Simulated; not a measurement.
# TbAs, r2SCAN: a self-consistent calculation at fixed positions

Program: an electronic-structure code (development build), plane waves with its own PAW datasets. The cell is disordered. It was generated, and needn't be a real material.

## Input

Lengths are in Å, energies in eV and positions fractional. Keys for the starting density, mixing and convergence are left out.

```yaml
crystal:
  lattice:
    - [3.914252, -0.346662, -0.361348]
    - [-0.34781, 3.333451, -0.770354]
    - [0.084847, -0.138164, 3.96654]
  atoms:
    - { symbol: Tb, position: [0.633063, 0.317225, 0.393002] }
    - { symbol: As, position: [0.0529, 0.770423, 0.009545] }
kpoints:
  mp_grid: { grid: [5, 6, 5], shift: [0.0, 0.0, 0.0] }
magnetization:
  spin_polarized: false
scf:
  occupations: { method: fermi_dirac }
  lower_state_search: standard
hamiltonian:
  pseudopotentials: { kind: paw }
  xc: r2scan
basis:
  ecutwfc: 500
```

## Result

- Free energy: -14818.1288 eV per cell, -7409.0644 eV per atom (its zero depends on the PAW datasets)
- Energy extrapolated to zero smearing: -14818.0759 eV per cell
- Valence electrons: 34
- k-points at the start of the run: 76
- Spin: not polarised

Electrons near each atom are the smooth valence density's integral over a sphere (radii in Å: Tb 1.40, As 1.40). The spheres may overlap, only waves up to 11 Å⁻¹ are summed, and the values aren't ionic charges.

| Atom | Electrons |
|---|---|
| Tb 1 | 16.83 |
| As 2 | 14.20 |

Long-wave Fourier components of the smooth valence density, as the integral over the cell of the density times exp(-iG·r), in electrons:

| h k l | d, Å | Re | Im |
|---|---|---|---|
| 1 0 0 | 3.866 | 1.99 | 6.30 |
| 0 0 1 | 3.808 | 1.07 | -9.18 |
| 0 1 0 | 3.261 | -3.68 | -0.57 |
| 0 1 -1 | 2.903 | 10.8 | 15.1 |
| 1 0 -1 | 2.885 | 10.1 | -13.9 |
| 1 -1 0 | 2.764 | -6.30 | -19.4 |
| 1 0 1 | 2.569 | 18.3 | -5.03 |
| 1 -1 1 | 2.417 | -4.67 | 1.10 |
| 1 1 0 | 2.288 | 12.2 | 9.95 |
| 1 1 -1 | 2.236 | -5.28 | 10.4 |
| 0 1 1 | 2.196 | -0.69 | 16.0 |
| 1 -1 -1 | 2.092 | 6.18 | -3.43 |
| 2 0 0 | 1.933 | 4.58 | -11.4 |
| 0 0 2 | 1.904 | 8.19 | 6.18 |

This state isn't known to be the ground state. Spin polarisation was switched off, and a magnetic state may lie much lower.
